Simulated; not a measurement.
# Cl8Ga2Au2, a composed functional: a self-consistent calculation at fixed positions

Program: an electronic-structure code (development build), plane waves with its own PAW datasets. The cell is a known structure type with other elements put in, then strained and with its atoms displaced. It was generated, and needn't be a real material.

## Input

Lengths are in Å, energies in eV and positions fractional. Keys for the starting density, mixing and convergence are left out.

```yaml
crystal:
  lattice:
    - [0.001976, 4.114226, 0.01492]
    - [3.01455, -2.035601, 5.415452]
    - [10.355352, 2.041971, -5.637818]
  atoms:
    - { symbol: Cl, position: [0.307219, 0.126856, 0.142845] }
    - { symbol: Cl, position: [0.821121, 0.367413, 0.346791] }
    - { symbol: Cl, position: [0.698657, 0.874582, 0.852763] }
    - { symbol: Cl, position: [0.181251, 0.628798, 0.643441] }
    - { symbol: Cl, position: [0.216916, 0.321747, 0.908584] }
    - { symbol: Cl, position: [0.329254, 0.179848, 0.588714] }
    - { symbol: Cl, position: [0.760426, 0.675389, 0.088572] }
    - { symbol: Cl, position: [0.681762, 0.82448, 0.41385] }
    - { symbol: Ga, position: [0.736483, 0.234576, 0.750001] }
    - { symbol: Ga, position: [0.269109, 0.749022, 0.249847] }
    - { symbol: Au, position: [0.98775, 0.000192, 0.002883] }
    - { symbol: Au, position: [0.503886, 0.504244, 0.497832] }
kpoints:
  mp_grid: { grid: [5, 3, 2], shift: [0.5, 0.5, 0.0] }
magnetization:
  spin_polarized: false
scf:
  occupations: { method: fermi_dirac }
  lower_state_search: "off"
hamiltonian:
  pseudopotentials: { kind: paw }
  xc: { exchange: pbe, correlation: lda }
basis:
  ecutwfc: 420
```

## Result

- Free energy: -42906.0473 eV per cell, -3575.5039 eV per atom (its zero depends on the PAW datasets)
- Energy extrapolated to zero smearing: -42905.9753 eV per cell
- Valence electrons: 120
- k-points at the start of the run: 16
- Spin: not polarised

Electrons near each atom are the smooth valence density's integral over a sphere (radii in Å: Cl 1.28, Ga 1.40, Au 1.40). The spheres may overlap, only waves up to 11 Å⁻¹ are summed, and the values aren't ionic charges.

| Atom | Electrons |
|---|---|
| Cl 1 | 6.27 |
| Cl 2 | 6.22 |
| Cl 3 | 6.26 |
| Cl 4 | 6.25 |
| Cl 5 | 6.28 |
| Cl 6 | 6.29 |
| Cl 7 | 6.30 |
| Cl 8 | 6.33 |
| Ga 9 | 11.64 |
| Ga 10 | 11.63 |
| Au 11 | 18.09 |
| Au 12 | 18.08 |

Long-wave Fourier components of the smooth valence density, as its integral over the cell times exp(-iG·r), in electrons:

| h k l | d, Å | Re | Im |
|---|---|---|---|
| 0 0 1 | 11.793 | 0.11 | -0.52 |
| 0 1 0 | 6.205 | 1.23 | 0.22 |
| 0 0 2 | 5.896 | 13.9 | -0.44 |
| 0 1 1 | 5.510 | 53.3 | 0.54 |
| 0 1 -1 | 5.472 | 12.8 | -1.88 |
| 0 1 2 | 4.292 | -0.40 | 0.19 |
| 0 1 -2 | 4.256 | -0.83 | 1.45 |
| 0 0 3 | 3.931 | -0.28 | -0.91 |
| 1 0 1 | 3.861 | 16.8 | 1.28 |
| 1 0 0 | 3.860 | -4.08 | 1.67 |
| 1 -1 0 | 3.848 | 15.8 | 2.94 |
| 1 -1 1 | 3.842 | 2.65 | 0.86 |
| 1 0 2 | 3.503 | -13.8 | 1.10 |
| 1 0 -1 | 3.503 | 37.4 | 0.37 |

This state isn't known to be the ground state.
